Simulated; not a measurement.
# Pt3Ca, LDA: a self-consistent calculation at fixed positions

Program: an electronic-structure code (development build), plane waves with its own PAW datasets. The cell is a known structure type with other elements put in, then strained and with its atoms displaced. It was generated, and needn't be a real material.

## Input

Lengths are in Å, energies in eV and positions fractional. Keys for the starting density, mixing and convergence are left out.

```yaml
crystal:
  lattice:
    - [4.079743, -0.09768, -0.037619]
    - [-0.09768, 4.244743, 0.039782]
    - [-0.037619, 0.039782, 4.245824]
  atoms:
    - { symbol: Pt, position: [0.052586, 0.501342, 0.479423] }
    - { symbol: Pt, position: [0.442463, 0.016655, 0.44552] }
    - { symbol: Pt, position: [0.475284, 0.490502, 0.001378] }
    - { symbol: Ca, position: [0.044185, 0.953521, 0.037539] }
kpoints:
  mp_grid: { grid: [5, 4, 4], shift: [0.5, 0.5, 0.0] }
magnetization:
  spin_polarized: false
scf:
  occupations: { method: fermi_dirac }
  lower_state_search: "off"
hamiltonian:
  pseudopotentials: { kind: paw }
  xc: lda
basis:
  ecutwfc: 420
```

## Result

- Free energy: -38508.0567 eV per cell, -9627.0142 eV per atom (its zero depends on the PAW datasets)
- Energy extrapolated to zero smearing: -38507.9868 eV per cell
- Valence electrons: 64
- k-points at the start of the run: 40
- Spin: not polarised

Electrons near each atom are the smooth valence density's integral over a sphere (radii in Å: Pt 1.40, Ca 1.40). The spheres may overlap, only waves up to 11 Å⁻¹ are summed, and the values aren't ionic charges.

| Atom | Electrons |
|---|---|
| Pt 1 | 16.95 |
| Pt 2 | 17.02 |
| Pt 3 | 16.91 |
| Ca 4 | 9.03 |

Long-wave Fourier components of the smooth valence density, as its integral over the cell times exp(-iG·r), in electrons:

| h k l | d, Å | Re | Im |
|---|---|---|---|
| 0 0 1 | 4.245 | -5.86 | -8.27 |
| 0 1 0 | 4.241 | -6.95 | -0.04 |
| 1 0 0 | 4.076 | -6.45 | -13.3 |
| 0 1 1 | 3.028 | -5.01 | -1.52 |
| 1 -1 0 | 3.010 | -4.43 | -3.51 |
| 0 1 -1 | 2.973 | -4.96 | 5.29 |
| 1 0 -1 | 2.966 | -3.84 | 2.97 |
| 1 0 1 | 2.915 | -7.97 | 4.67 |
| 1 1 0 | 2.872 | -4.27 | 3.10 |
| 1 -1 -1 | 2.486 | 29.9 | -3.37 |
| 1 -1 1 | 2.426 | 25.9 | 2.03 |
| 1 1 -1 | 2.379 | 28.2 | -1.51 |
| 1 1 1 | 2.379 | 27.5 | 3.72 |
| 0 0 2 | 2.122 | 22.8 | 4.35 |

This state isn't known to be the ground state.
